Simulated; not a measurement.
# NaBa2ReO6, PBE: a self-consistent calculation at fixed positions

Program: an electronic-structure code (development build), plane waves with its own PAW datasets. The cell is strained, with displaced atoms. It was generated, and needn't be a real material.

## Input

Lengths are in Å, energies in eV and positions fractional. Keys for the starting density, mixing and convergence are left out.

```yaml
crystal:
  lattice:
    - [0.041121, 4.321235, 4.283049]
    - [4.205907, -0.07684, 4.40101]
    - [4.081028, 4.314318, 0.048038]
  atoms:
    - { symbol: Na, position: [0.511753, 0.496655, 0.482822] }
    - { symbol: Ba, position: [0.247308, 0.26342, 0.258989] }
    - { symbol: Ba, position: [0.78855, 0.719843, 0.761054] }
    - { symbol: Re, position: [0.999922, 0.003909, 0.00546] }
    - { symbol: O, position: [0.775403, 0.232495, 0.222565] }
    - { symbol: O, position: [0.219472, 0.770398, 0.237623] }
    - { symbol: O, position: [0.22211, 0.760378, 0.795661] }
    - { symbol: O, position: [0.786929, 0.208411, 0.751536] }
    - { symbol: O, position: [0.240584, 0.224035, 0.73937] }
    - { symbol: O, position: [0.765873, 0.792135, 0.209099] }
kpoints:
  mp_grid: { grid: [4, 4, 4], shift: [0.0, 0.0, 0.0] }
magnetization:
  spin_polarized: false
scf:
  occupations: { method: tetrahedron }
  lower_state_search: "off"
hamiltonian:
  pseudopotentials: { kind: paw }
  xc: pbe
basis:
  ecutwfc: 420
```

## Result

- Free energy: -27665.8225 eV per cell, -2766.5823 eV per atom (its zero depends on the PAW datasets)
- Valence electrons: 80
- k-points at the start of the run: 36
- Spin: not polarised

Electrons near each atom are the smooth valence density's integral over a sphere (radii in Å: Na 1.40, Ba 1.40, Re 1.40, O 0.95). The spheres may overlap, only waves up to 11 Å⁻¹ are summed, and the values aren't ionic charges.

| Atom | Electrons |
|---|---|
| Na 1 | 8.54 |
| Ba 2 | 7.33 |
| Ba 3 | 7.33 |
| Re 4 | 14.50 |
| O 5 | 5.72 |
| O 6 | 5.64 |
| O 7 | 5.69 |
| O 8 | 5.61 |
| O 9 | 5.63 |
| O 10 | 5.66 |

Long-wave Fourier components of the smooth valence density, as its integral over the cell times exp(-iG·r), in electrons:

| h k l | d, Å | Re | Im |
|---|---|---|---|
| 0 1 0 | 5.045 | 7.34 | -0.51 |
| 1 1 1 | 4.927 | 8.01 | -0.81 |
| 1 0 0 | 4.862 | 10.1 | 0.33 |
| 0 0 1 | 4.847 | 7.57 | -1.09 |
| 1 0 1 | 4.355 | 17.9 | 2.73 |
| 1 1 0 | 4.315 | 18.0 | 1.58 |
| 0 1 1 | 4.120 | 17.8 | 3.03 |
| 0 1 -1 | 3.089 | 13.5 | 2.63 |
| 2 1 1 | 3.042 | 13.1 | -3.57 |
| 1 2 1 | 3.040 | 13.4 | 0.40 |
| 1 -1 0 | 3.022 | 13.2 | -0.40 |
| 1 1 2 | 2.965 | 12.4 | 1.04 |
| 1 0 -1 | 2.923 | 12.7 | -0.67 |
| 1 -1 1 | 2.646 | 0.40 | 0.04 |

This state isn't known to be the ground state.
